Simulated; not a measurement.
# O3NGeCSeH7, PBEsol: a self-consistent calculation at fixed positions

Program: an electronic-structure code (development build), plane waves with its own PAW datasets. The system is an isolated atom, molecule or cluster in a periodic box.

## Input

Lengths are in Å, energies in eV and positions fractional. Keys for the starting density, mixing and convergence are left out.

```yaml
crystal:
  lattice:
    - [12.447723, 0.0, 0.0]
    - [0.0, 15.337409, 0.0]
    - [0.0, 0.0, 15.979797]
  atoms:
    - { symbol: O, position: [0.550500733, 0.582754218, 0.468130435] }
    - { symbol: "N", position: [0.573751153, 0.599480192, 0.551375712] }
    - { symbol: O, position: [0.606738288, 0.527749344, 0.591956234] }
    - { symbol: Ge, position: [0.483657616, 0.453855833, 0.615947469] }
    - { symbol: C, position: [0.451157833, 0.377925644, 0.52113957] }
    - { symbol: Se, position: [0.596562107, 0.680831808, 0.410234702] }
    - { symbol: O, position: [0.568220502, 0.639230482, 0.306337614] }
    - { symbol: H, position: [0.509687168, 0.623417393, 0.577753467] }
    - { symbol: H, position: [0.394461978, 0.512461191, 0.633222452] }
    - { symbol: H, position: [0.514362829, 0.402504231, 0.693662386] }
    - { symbol: H, position: [0.393261712, 0.409600185, 0.483574615] }
    - { symbol: H, position: [0.425477881, 0.319168192, 0.549108007] }
    - { symbol: H, position: [0.525020792, 0.369610566, 0.487616036] }
    - { symbol: H, position: [0.513890318, 0.601580421, 0.307887023] }
kpoints:
  mp_grid: { grid: [1, 1, 1], shift: [0.0, 0.0, 0.0] }
magnetization:
  spin_polarized: false
scf:
  occupations: { method: fermi_dirac }
  lower_state_search: "off"
hamiltonian:
  pseudopotentials: { kind: paw }
  xc: pbesol
basis:
  ecutwfc: 420
```

## Result

- Free energy: -12088.1488 eV per cell, -863.4392 eV per atom (its zero depends on the PAW datasets)
- Energy extrapolated to zero smearing: -12088.1487 eV per cell
- Valence electrons: 64
- k-points at the start of the run: 1
- Spin: not polarised

Electrons near each atom are the smooth valence density's integral over a sphere (radii in Å: O 0.95, N 1.02, Ge 1.40, C 1.06, Se 1.40, H 0.66). The spheres may overlap, only waves up to 11 Å⁻¹ are summed, and the values aren't ionic charges.

| Atom | Electrons |
|---|---|
| O 1 | 5.82 |
| N 2 | 5.81 |
| O 3 | 5.85 |
| Ge 4 | 13.70 |
| C 5 | 4.54 |
| Se 6 | 15.39 |
| O 7 | 5.90 |
| H 8 | 1.06 |
| H 9 | 0.73 |
| H 10 | 0.69 |
| H 11 | 0.90 |
| H 12 | 0.90 |
| H 13 | 0.88 |
| H 14 | 1.27 |

Long-wave Fourier components of the smooth valence density, as its integral over the cell times exp(-iG·r), in electrons:

| h k l | d, Å | Re | Im |
|---|---|---|---|
| 0 0 1 | 15.980 | -50.1 | 0.58 |
| 0 1 0 | 15.337 | -46.6 | 17.8 |
| 1 0 0 | 12.448 | -56.1 | 15.4 |
| 0 1 1 | 11.065 | 51.0 | -19.3 |
| 0 1 -1 | 11.065 | 21.8 | -6.50 |
| 1 0 1 | 9.820 | 49.9 | -13.4 |
| 1 0 -1 | 9.820 | 37.5 | -10.4 |
| 1 1 0 | 9.665 | 26.9 | -23.3 |
| 1 -1 0 | 9.665 | 55.7 | 4.86 |
| 1 1 1 | 8.270 | -36.1 | 28.5 |
| 1 1 -1 | 8.270 | -5.43 | 6.09 |
| 1 -1 1 | 8.270 | -33.5 | -1.69 |
| 1 -1 -1 | 8.270 | -53.7 | -4.11 |
| 0 0 2 | 7.990 | 20.1 | -4.43 |

This state isn't known to be the ground state.
